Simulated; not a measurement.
# Sb2Cd2Br2S4, r2SCAN: a self-consistent calculation at fixed positions

Program: an electronic-structure code (development build), plane waves with its own PAW datasets. The cell is disordered. It was generated, and needn't be a real material.

## Input

Lengths are in Å, energies in eV and positions fractional. Keys for the starting density, mixing and convergence are left out.

```yaml
crystal:
  lattice:
    - [6.34113, -0.81827, 0.903706]
    - [-0.45359, 6.271918, 0.857925]
    - [-0.557091, 0.593746, 6.389144]
  atoms:
    - { symbol: Sb, position: [0.623005, 0.644445, 0.466473] }
    - { symbol: Sb, position: [0.863944, 0.583702, 0.048097] }
    - { symbol: Cd, position: [0.705425, 0.083273, 0.645366] }
    - { symbol: Cd, position: [0.19778, 0.354096, 0.35791] }
    - { symbol: Br, position: [0.224229, 0.907875, 0.677503] }
    - { symbol: Br, position: [0.464843, 0.27697, 0.982135] }
    - { symbol: S, position: [0.16805, 0.841803, 0.26543] }
    - { symbol: S, position: [0.8524, 0.073731, 0.194517] }
    - { symbol: S, position: [0.07403, 0.318991, 0.817928] }
    - { symbol: S, position: [0.458713, 0.735573, 0.012496] }
kpoints:
  mp_grid: { grid: [3, 3, 3], shift: [0.5, 0.5, 0.5] }
magnetization:
  spin_polarized: false
scf:
  occupations: { method: fermi_dirac }
  lower_state_search: "off"
hamiltonian:
  pseudopotentials: { kind: paw }
  xc: r2scan
basis:
  ecutwfc: 500
```

## Result

- Free energy: -38739.9872 eV per cell, -3873.9987 eV per atom (its zero depends on the PAW datasets)
- Energy extrapolated to zero smearing: -38739.8960 eV per cell
- Valence electrons: 108
- k-points at the start of the run: 14
- Spin: not polarised

Electrons near each atom are the smooth valence density's integral over a sphere (radii in Å: Sb 1.40, Cd 1.40, Br 1.40, S 1.32). The spheres may overlap, only waves up to 11 Å⁻¹ are summed, and the values aren't ionic charges.

| Atom | Electrons |
|---|---|
| Sb 1 | 12.81 |
| Sb 2 | 12.76 |
| Cd 3 | 18.45 |
| Cd 4 | 18.46 |
| Br 5 | 6.02 |
| Br 6 | 6.01 |
| S 7 | 4.98 |
| S 8 | 5.00 |
| S 9 | 5.03 |
| S 10 | 5.03 |

Long-wave Fourier components of the smooth valence density, as the integral over the cell of the density times exp(-iG·r), in electrons:

| h k l | d, Å | Re | Im |
|---|---|---|---|
| 1 0 0 | 6.332 | 0.43 | 8.17 |
| 0 0 1 | 6.242 | -11.1 | -5.91 |
| 0 1 0 | 6.060 | -5.99 | -6.67 |
| 0 1 1 | 4.997 | -3.91 | 25.7 |
| 1 -1 0 | 4.869 | 4.71 | 15.6 |
| 1 0 1 | 4.652 | -7.04 | -7.49 |
| 1 0 -1 | 4.264 | 22.3 | 9.58 |
| 1 -1 -1 | 4.103 | -8.36 | -4.25 |
| 1 1 0 | 4.011 | -14.3 | 2.77 |
| 0 1 -1 | 3.900 | -9.93 | -13.0 |
| 1 1 1 | 3.764 | -7.81 | 7.01 |
| 1 -1 1 | 3.620 | -8.65 | -37.4 |
| 2 0 0 | 3.166 | -22.0 | -16.2 |
| 0 0 2 | 3.121 | 6.53 | -2.63 |

This state isn't known to be the ground state.
